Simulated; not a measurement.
# Cs2PtCl6, revPBE: a self-consistent calculation at fixed positions

Program: an electronic-structure code (development build), plane waves with its own PAW datasets. The cell matches entry 1010402 of the Crystallography Open Database, at 1.022 times its volume per atom.

## Input

Lengths are in Å, energies in eV and positions fractional. Keys for the starting density, mixing and convergence are left out.

```yaml
crystal:
  lattice:
    - [0.0, 5.128864, 5.128864]
    - [5.128864, 0.0, 5.128864]
    - [5.128864, 5.128864, 0.0]
  atoms:
    - { symbol: Cs, position: [0.25, 0.25, 0.25] }
    - { symbol: Cs, position: [0.75, 0.75, 0.75] }
    - { symbol: Pt, position: [0.0, 0.0, 0.0] }
    - { symbol: Cl, position: [0.76, 0.24, 0.24] }
    - { symbol: Cl, position: [0.24, 0.76, 0.24] }
    - { symbol: Cl, position: [0.24, 0.76, 0.76] }
    - { symbol: Cl, position: [0.76, 0.24, 0.76] }
    - { symbol: Cl, position: [0.24, 0.24, 0.76] }
    - { symbol: Cl, position: [0.76, 0.76, 0.24] }
kpoints:
  mp_grid: { grid: [3, 3, 3], shift: [0.0, 0.0, 0.0] }
magnetization:
  spin_polarized: false
scf:
  occupations: { method: fermi_dirac }
  lower_state_search: "off"
hamiltonian:
  pseudopotentials: { kind: paw }
  xc: revpbe
basis:
  ecutwfc: 420
```

## Result

- Free energy: -30392.0872 eV per cell, -3376.8986 eV per atom (its zero depends on the PAW datasets)
- Energy extrapolated to zero smearing: -30392.0867 eV per cell
- Valence electrons: 78
- k-points at the start of the run: 4
- Spin: not polarised

Electrons near each atom are the smooth valence density's integral over a sphere (radii in Å: Cs 1.40, Pt 1.40, Cl 1.28). The spheres may overlap, only waves up to 11 Å⁻¹ are summed, and the values aren't ionic charges.

| Atom | Electrons |
|---|---|
| Cs 1 | 6.70 |
| Cs 2 | 6.70 |
| Pt 3 | 16.73 |
| Cl 4 | 6.17 |
| Cl 5 | 6.17 |
| Cl 6 | 6.17 |
| Cl 7 | 6.17 |
| Cl 8 | 6.17 |
| Cl 9 | 6.17 |

Long-wave Fourier components of the smooth valence density, as its integral over the cell times exp(-iG·r), in electrons:

| h k l | d, Å | Re | Im |
|---|---|---|---|
| 0 1 0 | 5.922 | 17.7 | 0.00 |
| 1 0 0 | 5.922 | 17.7 | 0.00 |
| 1 1 1 | 5.922 | 17.7 | 0.00 |
| 0 0 1 | 5.922 | 17.7 | 0.00 |
| 0 1 1 | 5.129 | 14.0 | 0.00 |
| 1 0 1 | 5.129 | 14.0 | 0.00 |
| 1 1 0 | 5.129 | 14.0 | 0.00 |
| 1 -1 0 | 3.627 | 11.9 | 0.00 |
| 0 1 -1 | 3.627 | 11.9 | 0.00 |
| 1 0 -1 | 3.627 | 11.9 | 0.00 |
| 1 1 2 | 3.627 | 11.9 | 0.00 |
| 1 2 1 | 3.627 | 11.9 | 0.00 |
| 2 1 1 | 3.627 | 11.9 | 0.00 |
| 0 2 1 | 3.093 | 10.5 | 0.00 |

This state isn't known to be the ground state.
